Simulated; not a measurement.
# BiKRb2F6, a composed functional: a self-consistent calculation at fixed positions

Program: an electronic-structure code (development build), plane waves with its own PAW datasets. The cell is a slab in vacuum. It was generated, and needn't be a real material.

## Input

Lengths are in Å, energies in eV and positions fractional. Keys for the starting density, mixing and convergence are left out.

```yaml
crystal:
  lattice:
    - [6.263272, 0.0, 0.0]
    - [3.135976, -5.613941, 0.0]
    - [0.0, 0.0, 15.77797]
  atoms:
    - { symbol: Bi, position: [0.965519, 0.971416, 0.030287] }
    - { symbol: K, position: [0.307656, 0.29564, 0.193393] }
    - { symbol: Rb, position: [0.634118, 0.622095, 0.111776] }
    - { symbol: Rb, position: [0.977362, 0.9478, 0.273741] }
    - { symbol: F, position: [0.972105, 0.497394, 0.287942] }
    - { symbol: F, position: [0.533133, 0.444958, 0.270688] }
    - { symbol: F, position: [0.654211, 0.082289, 0.100323] }
    - { symbol: F, position: [0.075469, 0.142044, 0.116635] }
    - { symbol: F, position: [0.132985, 0.657662, 0.098875] }
    - { symbol: F, position: [0.493985, 0.908916, 0.281723] }
kpoints:
  mp_grid: { grid: [4, 3, 1], shift: [0.0, 0.5, 0.0] }
magnetization:
  spin_polarized: false
scf:
  occupations: { method: fermi_dirac }
  lower_state_search: "off"
hamiltonian:
  pseudopotentials: { kind: paw }
  xc: { exchange: { slater: 0.14, b88: 0.86 }, correlation: pbe }
basis:
  ecutwfc: 420
```

## Result

- Free energy: -25267.8350 eV per cell, -2526.7835 eV per atom (its zero depends on the PAW datasets)
- Energy extrapolated to zero smearing: -25267.6709 eV per cell
- Valence electrons: 84
- k-points at the start of the run: 7
- Spin: not polarised

Electrons near each atom are the smooth valence density's integral over a sphere (radii in Å: Bi 1.40, K 1.40, Rb 1.40, F 0.96). The spheres may overlap, only waves up to 11 Å⁻¹ are summed, and the values aren't ionic charges.

| Atom | Electrons |
|---|---|
| Bi 1 | 12.91 |
| K 2 | 7.99 |
| Rb 3 | 7.44 |
| Rb 4 | 7.44 |
| F 5 | 6.57 |
| F 6 | 6.59 |
| F 7 | 6.70 |
| F 8 | 6.69 |
| F 9 | 6.69 |
| F 10 | 6.56 |

Long-wave Fourier components of the smooth valence density, as its integral over the cell times exp(-iG·r), in electrons:

| h k l | d, Å | Re | Im |
|---|---|---|---|
| 0 0 1 | 15.778 | 34.7 | -58.7 |
| 0 0 2 | 7.889 | -14.4 | -27.5 |
| 0 1 0 | 5.614 | 9.90 | 0.39 |
| 1 1 0 | 5.472 | 7.70 | 7.47 |
| 1 0 0 | 5.468 | 10.8 | 1.56 |
| 0 1 1 | 5.289 | 10.1 | 0.38 |
| 0 1 -1 | 5.289 | 13.9 | 0.56 |
| 0 0 3 | 5.259 | 5.95 | -3.53 |
| 1 1 1 | 5.170 | 13.7 | 8.38 |
| 1 1 -1 | 5.170 | 8.33 | 5.66 |
| 1 0 1 | 5.167 | 10.3 | 0.53 |
| 1 0 -1 | 5.167 | 12.4 | 2.38 |
| 0 1 2 | 4.574 | 9.12 | -0.34 |
| 0 1 -2 | 4.574 | 16.2 | 9.74 |

This state isn't known to be the ground state.
